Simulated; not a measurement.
# Th4Te4, r2SCAN: a self-consistent calculation at fixed positions

Program: an electronic-structure code (development build), plane waves with its own PAW datasets. The cell is strained, with displaced atoms. It was generated, and needn't be a real material.

## Input

Lengths are in Å, energies in eV and positions fractional. Keys for the starting density, mixing and convergence are left out.

```yaml
crystal:
  lattice:
    - [3.756786, 0.027476, -3.7533]
    - [0.021962, 7.59334, -0.03299]
    - [3.755407, -0.005514, 3.751921]
  atoms:
    - { symbol: Th, position: [0.018978, 0.226802, 0.495595] }
    - { symbol: Th, position: [0.998514, 0.742154, 0.475846] }
    - { symbol: Th, position: [0.491662, 0.257606, 0.023576] }
    - { symbol: Th, position: [0.482793, 0.729257, 0.039339] }
    - { symbol: Te, position: [0.998843, 0.00664, 0.978472] }
    - { symbol: Te, position: [0.00981, 0.494557, 0.004675] }
    - { symbol: Te, position: [0.456866, 0.97645, 0.495208] }
    - { symbol: Te, position: [0.524011, 0.518416, 0.522522] }
kpoints:
  mp_grid: { grid: [4, 3, 4], shift: [0.0, 0.0, 0.0] }
magnetization:
  spin_polarized: false
scf:
  occupations: { method: tetrahedron }
  lower_state_search: "off"
hamiltonian:
  pseudopotentials: { kind: paw }
  xc: r2scan
basis:
  ecutwfc: 500
```

## Result

- Free energy: -80965.6854 eV per cell, -10120.7107 eV per atom (its zero depends on the PAW datasets)
- Valence electrons: 112
- k-points at the start of the run: 26
- Spin: not polarised

Electrons near each atom are the smooth valence density's integral over a sphere (radii in Å: Th 1.40, Te 1.40). The spheres may overlap, only waves up to 11 Å⁻¹ are summed, and the values aren't ionic charges.

| Atom | Electrons |
|---|---|
| Th 1 | 8.62 |
| Th 2 | 8.66 |
| Th 3 | 8.60 |
| Th 4 | 8.67 |
| Te 5 | 14.35 |
| Te 6 | 14.38 |
| Te 7 | 14.40 |
| Te 8 | 14.38 |

Long-wave Fourier components of the smooth valence density, as its integral over the cell times exp(-iG·r), in electrons:

| h k l | d, Å | Re | Im |
|---|---|---|---|
| 0 1 0 | 7.593 | -0.87 | 2.77 |
| 1 0 0 | 5.310 | 0.60 | -4.54 |
| 0 0 1 | 5.309 | -0.24 | -1.85 |
| 1 1 0 | 4.373 | 2.00 | -8.09 |
| 0 1 -1 | 4.355 | -3.50 | -4.52 |
| 0 1 1 | 4.346 | -0.61 | -4.06 |
| 1 -1 0 | 4.331 | 2.52 | -0.35 |
| 0 2 0 | 3.796 | 21.9 | -2.67 |
| 1 0 1 | 3.756 | 21.3 | 1.63 |
| 1 0 -1 | 3.752 | 22.5 | -0.71 |
| 1 1 -1 | 3.376 | 0.26 | 3.98 |
| 1 1 1 | 3.374 | 1.17 | 10.4 |
| 1 -1 1 | 3.359 | -0.63 | 6.64 |
| 1 -1 -1 | 3.353 | -0.34 | -0.12 |

This state isn't known to be the ground state.
